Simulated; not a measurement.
# Nb4Pt4Si4, PBE: a self-consistent calculation at fixed positions

Program: an electronic-structure code (development build), plane waves with its own PAW datasets. The cell is strained, with displaced atoms. It was generated, and needn't be a real material.

## Input

Lengths are in Å, energies in eV and positions fractional. Keys for the starting density, mixing and convergence are left out.

```yaml
crystal:
  lattice:
    - [6.417192, -0.000535, -0.000236]
    - [-0.000319, 3.819761, 0.000143]
    - [-0.000271, 0.000275, 7.361525]
  atoms:
    - { symbol: Nb, position: [0.010391, 0.24558, 0.169499] }
    - { symbol: Nb, position: [0.475683, 0.763504, 0.647887] }
    - { symbol: Nb, position: [0.531963, 0.288578, 0.348595] }
    - { symbol: Nb, position: [0.961367, 0.725804, 0.868184] }
    - { symbol: Pt, position: [0.136825, 0.25455, 0.574081] }
    - { symbol: Pt, position: [0.321573, 0.745128, 0.054658] }
    - { symbol: Pt, position: [0.645503, 0.299039, 0.957642] }
    - { symbol: Pt, position: [0.865952, 0.753615, 0.445929] }
    - { symbol: Si, position: [0.759613, 0.246413, 0.635151] }
    - { symbol: Si, position: [0.749852, 0.692698, 0.112453] }
    - { symbol: Si, position: [0.300483, 0.26075, 0.889426] }
    - { symbol: Si, position: [0.208888, 0.829761, 0.362265] }
kpoints:
  mp_grid: { grid: [3, 5, 3], shift: [0.0, 0.5, 0.5] }
magnetization:
  spin_polarized: false
scf:
  occupations: { method: fermi_dirac }
  lower_state_search: "off"
hamiltonian:
  pseudopotentials: { kind: paw }
  xc: pbe
basis:
  ecutwfc: 420
```

## Result

- Free energy: -70849.8340 eV per cell, -5904.1528 eV per atom (its zero depends on the PAW datasets)
- Energy extrapolated to zero smearing: -70849.7368 eV per cell
- Valence electrons: 140
- k-points at the start of the run: 23
- Spin: not polarised

Electrons near each atom are the smooth valence density's integral over a sphere (radii in Å: Nb 1.40, Pt 1.40, Si 1.40). The spheres may overlap, only waves up to 11 Å⁻¹ are summed, and the values aren't ionic charges.

| Atom | Electrons |
|---|---|
| Nb 1 | 11.58 |
| Nb 2 | 11.37 |
| Nb 3 | 11.34 |
| Nb 4 | 11.57 |
| Pt 5 | 17.30 |
| Pt 6 | 17.50 |
| Pt 7 | 17.69 |
| Pt 8 | 17.41 |
| Si 9 | 4.04 |
| Si 10 | 4.94 |
| Si 11 | 4.38 |
| Si 12 | 4.25 |

Long-wave Fourier components of the smooth valence density, as its integral over the cell times exp(-iG·r), in electrons:

| h k l | d, Å | Re | Im |
|---|---|---|---|
| 0 0 1 | 7.362 | 1.65 | -1.13 |
| 1 0 0 | 6.417 | 4.43 | 0.80 |
| 1 0 -1 | 4.838 | -11.6 | 1.01 |
| 1 0 1 | 4.837 | -9.46 | -2.08 |
| 0 1 0 | 3.820 | -6.70 | 0.40 |
| 0 0 2 | 3.681 | 28.5 | -2.77 |
| 0 1 1 | 3.391 | -9.00 | 0.58 |
| 0 1 -1 | 3.390 | -0.74 | 1.28 |
| 1 -1 0 | 3.283 | 0.74 | -5.91 |
| 1 1 0 | 3.282 | 4.76 | -1.87 |
| 2 0 0 | 3.209 | 9.42 | 0.02 |
| 1 0 -2 | 3.193 | 23.3 | 2.05 |
| 1 0 2 | 3.193 | -22.8 | 0.56 |
| 1 -1 -1 | 2.998 | -23.3 | -5.87 |

This state isn't known to be the ground state.
